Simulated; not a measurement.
# Ni2S2Hf2, r2SCANh: a self-consistent calculation at fixed positions

Program: an electronic-structure code (development build), plane waves with its own PAW datasets. The cell is a known structure type with other elements put in, then strained and with its atoms displaced. It was generated, and needn't be a real material.

## Input

Lengths are in Å, energies in eV and positions fractional. Keys for the starting density, mixing and convergence are left out.

```yaml
crystal:
  lattice:
    - [3.458559, 0.004195, 0.007419]
    - [0.004195, 3.436522, 0.021894]
    - [0.016862, 0.049758, 7.802702]
  atoms:
    - { symbol: Ni, position: [0.015453, 0.973275, 0.995961], spin: 2.0 }
    - { symbol: Ni, position: [0.497721, 0.507553, 0.012329], spin: 2.0 }
    - { symbol: S, position: [0.012906, 0.526398, 0.628699], spin: 0.0 }
    - { symbol: S, position: [0.526603, 0.985105, 0.384814], spin: 0.0 }
    - { symbol: Hf, position: [0.935014, 0.514344, 0.260384], spin: 0.0 }
    - { symbol: Hf, position: [0.555817, 0.983566, 0.781252], spin: 0.0 }
kpoints:
  mp_grid: { grid: [3, 3, 1], shift: [0, 0, 0] }
magnetization:
  spin_polarized: true
scf:
  occupations: { method: fermi_dirac, width: 0.0112 }
hamiltonian:
  pseudopotentials: { kind: paw }
  xc: r2scanh
basis:
  ecutwfc: 500
```

## Result

The hybrid ran on the mesh above. Its free energy and density were then corrected to a 5×5×3 mesh, by adding the change that an r2SCAN run showed between the two meshes.

- Free energy: -44966.6415 eV per cell, -7494.4403 eV per atom (its zero depends on the PAW datasets)
- Valence electrons: 100
- k-points at the start of the run: 5
- Spin: collinear, with every site's spin moment under 0.01 μB

Electrons near each atom are the smooth valence density's integral over a sphere (radii in Å: Ni 1.38, S 1.32, Hf 1.40). The spheres may overlap, only waves up to 11 Å⁻¹ are summed, and the values aren't ionic charges.

| Atom | Electrons |
|---|---|
| Ni 1 | 18.20 |
| Ni 2 | 18.16 |
| S 3 | 5.48 |
| S 4 | 5.59 |
| Hf 5 | 24.15 |
| Hf 6 | 24.21 |

Long-wave Fourier components of the smooth valence density, as its integral over the cell times exp(-iG·r), in electrons:

| h k l | d, Å | Re | Im |
|---|---|---|---|
| 0 0 1 | 7.802 | 29.9 | -0.97 |
| 0 0 2 | 3.901 | -7.85 | 8.67 |
| 1 0 0 | 3.458 | -0.44 | 12.8 |
| 0 1 0 | 3.436 | -0.16 | 7.64 |
| 1 0 1 | 3.167 | -2.64 | -28.5 |
| 0 1 1 | 3.160 | 3.95 | 35.5 |
| 1 0 -1 | 3.157 | -5.85 | 26.5 |
| 0 1 -1 | 3.130 | 4.68 | -29.9 |
| 0 0 3 | 2.601 | 22.0 | 0.09 |
| 0 1 2 | 2.595 | 0.70 | 10.3 |
| 1 0 2 | 2.594 | -4.28 | -17.6 |
| 1 0 -2 | 2.582 | 2.42 | -7.39 |
| 0 1 -2 | 2.562 | 2.03 | -10.5 |
| 1 1 0 | 2.441 | -7.70 | -0.01 |

This state isn't known to be the ground state.
